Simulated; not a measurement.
# Na2Ta2Ge2O10, PBE: a self-consistent calculation at fixed positions

Program: an electronic-structure code (development build), plane waves with its own PAW datasets. The cell is strained, with displaced atoms. It was generated, and needn't be a real material.

## Input

Lengths are in Å, energies in eV and positions fractional. Keys for the starting density, mixing and convergence are left out.

```yaml
crystal:
  lattice:
    - [3.26629, 4.409124, 0.119882]
    - [3.212409, -4.367783, -0.079847]
    - [2.908247, -0.131681, -6.686153]
  atoms:
    - { symbol: Na, position: [0.334209, 0.667459, 0.256382] }
    - { symbol: Na, position: [0.666284, 0.338098, 0.753188] }
    - { symbol: Ta, position: [0.010069, 0.001892, 0.998025] }
    - { symbol: Ta, position: [0.003454, 0.010369, 0.487297] }
    - { symbol: Ge, position: [0.314655, 0.703985, 0.745554] }
    - { symbol: Ge, position: [0.677964, 0.322101, 0.248612] }
    - { symbol: O, position: [0.065806, 0.927065, 0.253843] }
    - { symbol: O, position: [0.933943, 0.056621, 0.74799] }
    - { symbol: O, position: [0.626747, 0.750451, 0.6027] }
    - { symbol: O, position: [0.247843, 0.365949, 0.9087] }
    - { symbol: O, position: [0.367506, 0.243955, 0.411093] }
    - { symbol: O, position: [0.771133, 0.632867, 0.089115] }
    - { symbol: O, position: [0.287867, 0.900086, 0.878521] }
    - { symbol: O, position: [0.111488, 0.701706, 0.607619] }
    - { symbol: O, position: [0.697246, 0.097413, 0.119517] }
    - { symbol: O, position: [0.900038, 0.314349, 0.379106] }
kpoints:
  mp_grid: { grid: [4, 4, 3], shift: [0.0, 0.0, 0.5] }
magnetization:
  spin_polarized: false
scf:
  occupations: { method: fermi_dirac }
  lower_state_search: "off"
hamiltonian:
  pseudopotentials: { kind: paw }
  xc: pbe
basis:
  ecutwfc: 420
```

## Result

- Free energy: -37111.0030 eV per cell, -2319.4377 eV per atom (its zero depends on the PAW datasets)
- Energy extrapolated to zero smearing: -37111.0030 eV per cell
- Valence electrons: 132
- k-points at the start of the run: 26
- Spin: not polarised

Electrons near each atom are the smooth valence density's integral over a sphere (radii in Å: Na 1.40, Ta 1.40, Ge 1.40, O 0.95). The spheres may overlap, only waves up to 11 Å⁻¹ are summed, and the values aren't ionic charges.

| Atom | Electrons |
|---|---|
| Na 1 | 8.39 |
| Na 2 | 8.36 |
| Ta 3 | 12.48 |
| Ta 4 | 12.33 |
| Ge 5 | 15.83 |
| Ge 6 | 15.78 |
| O 7 | 5.91 |
| O 8 | 5.85 |
| O 9 | 5.86 |
| O 10 | 5.88 |
| O 11 | 5.90 |
| O 12 | 5.99 |
| O 13 | 5.98 |
| O 14 | 5.93 |
| O 15 | 5.83 |
| O 16 | 5.91 |

Long-wave Fourier components of the smooth valence density, as its integral over the cell times exp(-iG·r), in electrons:

| h k l | d, Å | Re | Im |
|---|---|---|---|
| 0 0 1 | 6.699 | -0.64 | -0.52 |
| 1 0 0 | 4.995 | 10.5 | -1.61 |
| 0 1 0 | 4.861 | 10.7 | 0.86 |
| 0 1 1 | 4.804 | -13.7 | 0.92 |
| 1 0 1 | 4.759 | 14.2 | 0.22 |
| 1 -1 0 | 4.385 | -0.26 | -3.05 |
| 1 -1 -1 | 3.747 | 10.8 | -1.07 |
| 1 -1 1 | 3.595 | -8.91 | -1.98 |
| 1 0 -1 | 3.523 | -15.9 | 1.83 |
| 0 1 -1 | 3.412 | 17.0 | -1.84 |
| 0 1 2 | 3.354 | 35.9 | -0.81 |
| 0 0 2 | 3.349 | -20.0 | 1.37 |
| 1 0 2 | 3.283 | 37.6 | 0.41 |
| 1 1 1 | 3.234 | 0.89 | 0.86 |

This state isn't known to be the ground state.
